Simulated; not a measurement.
# P8Cu4, PBE: a self-consistent calculation at fixed positions

Program: an electronic-structure code (development build), plane waves with its own PAW datasets. The cell matches entry 1541349 of the Crystallography Open Database, at 1.045 times its volume per atom.

## Input

Lengths are in Å, energies in eV and positions fractional. Keys for the starting density, mixing and convergence are left out.

```yaml
crystal:
  lattice:
    - [5.887685, 0.0, 0.0]
    - [0.0, 4.877991, 0.0]
    - [2.943315, 0.0, 7.045647]
  atoms:
    - { symbol: P, position: [0.8261, 0.1147, 0.5805] }
    - { symbol: P, position: [0.6739, 0.6147, 0.9195] }
    - { symbol: P, position: [0.1739, 0.8853, 0.4195] }
    - { symbol: P, position: [0.3261, 0.3853, 0.0805] }
    - { symbol: Cu, position: [0.7277, 0.4605, 0.4158] }
    - { symbol: Cu, position: [0.7723, 0.9605, 0.0842] }
    - { symbol: Cu, position: [0.2723, 0.5395, 0.5842] }
    - { symbol: Cu, position: [0.2277, 0.0395, 0.9158] }
    - { symbol: P, position: [0.5504, 0.7788, 0.6989] }
    - { symbol: P, position: [0.9496, 0.2788, 0.8011] }
    - { symbol: P, position: [0.4496, 0.2212, 0.3011] }
    - { symbol: P, position: [0.0504, 0.7212, 0.1989] }
kpoints:
  mp_grid: { grid: [4, 4, 3], shift: [0.5, 0.0, 0.0] }
magnetization:
  spin_polarized: false
scf:
  occupations: { method: fermi_dirac }
  lower_state_search: "off"
hamiltonian:
  pseudopotentials: { kind: paw }
  xc: pbe
basis:
  ecutwfc: 420
```

## Result

- Free energy: -32547.7034 eV per cell, -2712.3086 eV per atom (its zero depends on the PAW datasets)
- Energy extrapolated to zero smearing: -32547.7018 eV per cell
- Valence electrons: 116
- k-points at the start of the run: 18
- Spin: not polarised

Electrons near each atom are the smooth valence density's integral over a sphere (radii in Å: P 1.39, Cu 1.40). The spheres may overlap, only waves up to 11 Å⁻¹ are summed, and the values aren't ionic charges.

| Atom | Electrons |
|---|---|
| P 1 | 4.83 |
| P 2 | 4.83 |
| P 3 | 4.83 |
| P 4 | 4.83 |
| Cu 5 | 18.67 |
| Cu 6 | 18.67 |
| Cu 7 | 18.67 |
| Cu 8 | 18.67 |
| P 9 | 4.78 |
| P 10 | 4.78 |
| P 11 | 4.78 |
| P 12 | 4.78 |

Long-wave Fourier components of the smooth valence density, as its integral over the cell times exp(-iG·r), in electrons:

| h k l | d, Å | Re | Im |
|---|---|---|---|
| 1 0 1 | 5.432 | 31.1 | 0.00 |
| 0 1 1 | 4.011 | 46.4 | 0.00 |
| 0 1 -1 | 4.011 | 46.4 | 0.00 |
| 1 0 -1 | 3.672 | -17.8 | 0.00 |
| 1 1 0 | 3.630 | 10.1 | 0.00 |
| 1 -1 0 | 3.630 | 10.1 | 0.00 |
| 1 1 1 | 3.630 | -6.09 | 0.00 |
| 1 -1 1 | 3.630 | 6.09 | 0.00 |
| 0 0 2 | 3.523 | 27.9 | 0.00 |
| 1 1 -1 | 2.934 | -22.8 | 0.00 |
| 1 -1 -1 | 2.934 | 22.8 | 0.00 |
| 1 1 2 | 2.933 | 58.2 | 0.00 |
| 1 -1 2 | 2.933 | 58.2 | 0.00 |
| 0 1 2 | 2.856 | 12.4 | 0.00 |

This state isn't known to be the ground state.
